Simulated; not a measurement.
# Nb2Si2O8, r2SCAN: a self-consistent calculation at fixed positions

Program: an electronic-structure code (development build), plane waves with its own PAW datasets. The cell is a known structure type with other elements put in, then strained and with its atoms displaced. It was generated, and needn't be a real material.

## Input

Lengths are in Å, energies in eV and positions fractional. Keys for the starting density, mixing and convergence are left out.

```yaml
crystal:
  lattice:
    - [-3.377422, 3.359853, 3.066323]
    - [3.381695, -3.381445, 3.095211]
    - [3.360389, 3.364412, -3.090439]
  atoms:
    - { symbol: Nb, position: [0.987925, 0.991884, 0.011929] }
    - { symbol: Nb, position: [0.751439, 0.241244, 0.519453] }
    - { symbol: Si, position: [0.509735, 0.506739, 0.997851] }
    - { symbol: Si, position: [0.267524, 0.764792, 0.506958] }
    - { symbol: O, position: [0.51584, 0.330918, 0.161454] }
    - { symbol: O, position: [0.108834, 0.432155, 0.331949] }
    - { symbol: O, position: [0.182863, 0.337622, 0.830172] }
    - { symbol: O, position: [0.081462, 0.773105, 0.695284] }
    - { symbol: O, position: [0.216024, 0.916794, 0.324235] }
    - { symbol: O, position: [0.664565, 0.469176, 0.812278] }
    - { symbol: O, position: [0.595181, 0.927139, 0.677902] }
    - { symbol: O, position: [0.628432, 0.820107, 0.167473] }
kpoints:
  mp_grid: { grid: [4, 4, 4], shift: [0.5, 0.5, 0.0] }
magnetization:
  spin_polarized: false
scf:
  occupations: { method: fermi_dirac }
  lower_state_search: "off"
hamiltonian:
  pseudopotentials: { kind: paw }
  xc: r2scan
basis:
  ecutwfc: 500
```

## Result

- Free energy: -14961.0810 eV per cell, -1246.7568 eV per atom (its zero depends on the PAW datasets)
- Energy extrapolated to zero smearing: -14960.9411 eV per cell
- Valence electrons: 82
- k-points at the start of the run: 32
- Spin: not polarised

Electrons near each atom are the smooth valence density's integral over a sphere (radii in Å: Nb 1.40, Si 1.40, O 0.95). The spheres may overlap, only waves up to 11 Å⁻¹ are summed, and the values aren't ionic charges.

| Atom | Electrons |
|---|---|
| Nb 1 | 10.83 |
| Nb 2 | 10.83 |
| Si 3 | 9.41 |
| Si 4 | 8.37 |
| O 5 | 5.86 |
| O 6 | 5.89 |
| O 7 | 5.94 |
| O 8 | 5.76 |
| O 9 | 5.89 |
| O 10 | 5.89 |
| O 11 | 5.97 |
| O 12 | 5.95 |

Long-wave Fourier components of the smooth valence density, as its integral over the cell times exp(-iG·r), in electrons:

| h k l | d, Å | Re | Im |
|---|---|---|---|
| 1 -1 0 | 4.773 | 0.36 | -0.40 |
| 0 0 1 | 4.749 | 1.02 | 1.40 |
| 0 1 -1 | 4.559 | 1.12 | 4.50 |
| 0 1 0 | 4.551 | 4.62 | -3.89 |
| 1 0 -1 | 4.545 | 5.29 | -3.36 |
| 1 0 0 | 4.527 | 2.84 | 3.73 |
| 1 -1 -1 | 3.371 | 23.1 | 0.68 |
| 1 -1 1 | 3.362 | 24.9 | -1.94 |
| 1 1 -1 | 3.081 | 1.47 | -0.04 |
| 1 -2 0 | 2.716 | -0.97 | 0.76 |
| 1 -2 1 | 2.716 | -1.26 | -2.41 |
| 2 -1 -1 | 2.707 | -2.13 | -1.24 |
| 0 1 -2 | 2.705 | 0.41 | 2.05 |
| 1 0 -2 | 2.705 | -5.29 | -2.10 |

This state isn't known to be the ground state.
